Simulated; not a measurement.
# Sn2Mn6N2, PBE: a self-consistent calculation at fixed positions

Program: an electronic-structure code (development build), plane waves with its own PAW datasets. The cell is strained, with displaced atoms. It was generated, and needn't be a real material.

## Input

Lengths are in Å, energies in eV and positions fractional. Keys for the starting density, mixing and convergence are left out.

```yaml
crystal:
  lattice:
    - [3.914443, 0.051812, -3.785421]
    - [-0.068208, 4.139757, -0.12002]
    - [4.097213, -0.188228, 3.968191]
  atoms:
    - { symbol: Sn, position: [0.021381, 0.990147, 0.995592] }
    - { symbol: Sn, position: [0.496918, 0.989464, 0.498643] }
    - { symbol: Mn, position: [0.25717, 0.489812, 0.756506] }
    - { symbol: Mn, position: [0.744383, 0.529795, 0.263098] }
    - { symbol: Mn, position: [0.993958, 0.008723, 0.501475] }
    - { symbol: Mn, position: [0.494138, 0.010385, 0.981582] }
    - { symbol: Mn, position: [0.241889, 0.486205, 0.255511] }
    - { symbol: Mn, position: [0.756955, 0.503848, 0.738591] }
    - { symbol: "N", position: [0.998948, 0.516054, 0.491746] }
    - { symbol: "N", position: [0.492822, 0.506982, 0.003057] }
kpoints:
  mp_grid: { grid: [4, 4, 3], shift: [0.5, 0.0, 0.5] }
magnetization:
  spin_polarized: false
scf:
  occupations: { method: fermi_dirac }
  lower_state_search: "off"
hamiltonian:
  pseudopotentials: { kind: paw }
  xc: pbe
basis:
  ecutwfc: 420
```

## Result

- Free energy: -36208.8199 eV per cell, -3620.8820 eV per atom (its zero depends on the PAW datasets)
- Energy extrapolated to zero smearing: -36208.5315 eV per cell
- Valence electrons: 128
- k-points at the start of the run: 24
- Spin: not polarised

Electrons near each atom are the smooth valence density's integral over a sphere (radii in Å: Sn 1.40, Mn 1.40, N 1.02). The spheres may overlap, only waves up to 11 Å⁻¹ are summed, and the values aren't ionic charges.

| Atom | Electrons |
|---|---|
| Sn 1 | 12.41 |
| Sn 2 | 12.44 |
| Mn 3 | 14.91 |
| Mn 4 | 14.88 |
| Mn 5 | 14.77 |
| Mn 6 | 14.76 |
| Mn 7 | 15.13 |
| Mn 8 | 14.94 |
| N 9 | 5.09 |
| N 10 | 4.99 |

Long-wave Fourier components of the smooth valence density, as its integral over the cell times exp(-iG·r), in electrons:

| h k l | d, Å | Re | Im |
|---|---|---|---|
| 0 0 1 | 5.692 | -2.07 | 1.60 |
| 1 0 0 | 5.442 | 0.08 | -1.92 |
| 0 1 0 | 4.133 | -11.7 | 1.14 |
| 1 0 1 | 4.001 | -11.8 | -5.50 |
| 1 0 -1 | 3.869 | -11.9 | -2.91 |
| 0 1 -1 | 3.453 | -0.13 | -2.19 |
| 1 1 0 | 3.323 | -4.16 | -0.88 |
| 1 -1 0 | 3.260 | 3.69 | -1.26 |
| 0 1 1 | 3.244 | 3.14 | 1.04 |
| 1 -1 1 | 2.921 | 2.08 | -4.09 |
| 1 1 -1 | 2.911 | 2.00 | 0.53 |
| 0 0 2 | 2.846 | 1.65 | 4.69 |
| 1 1 1 | 2.830 | 1.81 | 3.24 |
| 1 -1 -1 | 2.745 | 0.78 | 0.77 |

This state isn't known to be the ground state.
